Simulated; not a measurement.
# SeV3O6, a composed functional: a self-consistent calculation at fixed positions

Program: an electronic-structure code (development build), plane waves with its own PAW datasets. The cell is a known structure type with other elements put in, at an estimated volume. It was generated, and needn't be a real material.

## Input

Lengths are in Å, energies in eV and positions fractional. Keys for the starting density, mixing and convergence are left out.

```yaml
crystal:
  lattice:
    - [5.13454932, 0.0, 0.0]
    - [-2.56727466, 4.44665226, 0.0]
    - [-2.56727466, 1.48221709, 4.61334622]
  atoms:
    - { symbol: Se, position: [0.148, 0.852, 0.444] }
    - { symbol: V, position: [0.648, 0.352, 0.944] }
    - { symbol: V, position: [0.352, 0.648, 0.056] }
    - { symbol: O, position: [0.444, 0.25, 0.25] }
    - { symbol: O, position: [0.75, 0.944, 0.25] }
    - { symbol: O, position: [0.056, 0.556, 0.25] }
    - { symbol: V, position: [0.852, 0.148, 0.556] }
    - { symbol: O, position: [0.556, 0.75, 0.75] }
    - { symbol: O, position: [0.25, 0.056, 0.75] }
    - { symbol: O, position: [0.944, 0.444, 0.75] }
kpoints:
  mp_grid: { grid: [4, 4, 4], shift: [0.0, 0.0, 0.0] }
magnetization:
  spin_polarized: false
scf:
  occupations: { method: fermi_dirac, width: 0.0126 }
  lower_state_search: "off"
hamiltonian:
  pseudopotentials: { kind: paw }
  xc: { exchange: rpw86, correlation: lda }
basis:
  ecutwfc: 420
```

## Result

- Free energy: -17902.6776 eV per cell, -1790.2678 eV per atom (its zero depends on the PAW datasets)
- Energy extrapolated to zero smearing: -17902.6747 eV per cell
- Valence electrons: 91
- k-points at the start of the run: 14
- Spin: not polarised

Electrons near each atom are the smooth valence density's integral over a sphere (radii in Å: Se 1.40, V 1.40, O 0.95). The spheres may overlap, only waves up to 11 Å⁻¹ are summed, and the values aren't ionic charges.

| Atom | Electrons |
|---|---|
| Se 1 | 15.30 |
| V 2 | 12.65 |
| V 3 | 12.63 |
| O 4 | 5.77 |
| O 5 | 5.77 |
| O 6 | 5.77 |
| V 7 | 12.64 |
| O 8 | 5.77 |
| O 9 | 5.77 |
| O 10 | 5.77 |

Long-wave Fourier components of the smooth valence density, as its integral over the cell times exp(-iG·r), in electrons:

| h k l | d, Å | Re | Im |
|---|---|---|---|
| 0 0 1 | 4.613 | -2.44 | -0.87 |
| 0 1 0 | 4.234 | 1.52 | 2.06 |
| 1 -1 -1 | 4.234 | 1.52 | 2.06 |
| 1 0 0 | 4.234 | 1.52 | -2.06 |
| 1 -1 0 | 3.741 | -14.6 | -2.38 |
| 0 1 1 | 3.741 | -14.6 | -2.38 |
| 1 0 -1 | 3.741 | -14.6 | 2.38 |
| 0 1 -1 | 2.731 | -25.3 | -1.26 |
| 1 0 1 | 2.731 | -25.3 | 1.26 |
| 1 -1 -2 | 2.731 | -25.3 | -1.26 |
| 1 -2 -1 | 2.567 | 20.1 | 0.00 |
| 1 1 0 | 2.567 | 20.1 | 0.00 |
| 2 -1 -1 | 2.567 | 20.1 | 0.00 |
| 0 1 2 | 2.350 | -0.13 | 2.16 |

This state isn't known to be the ground state.
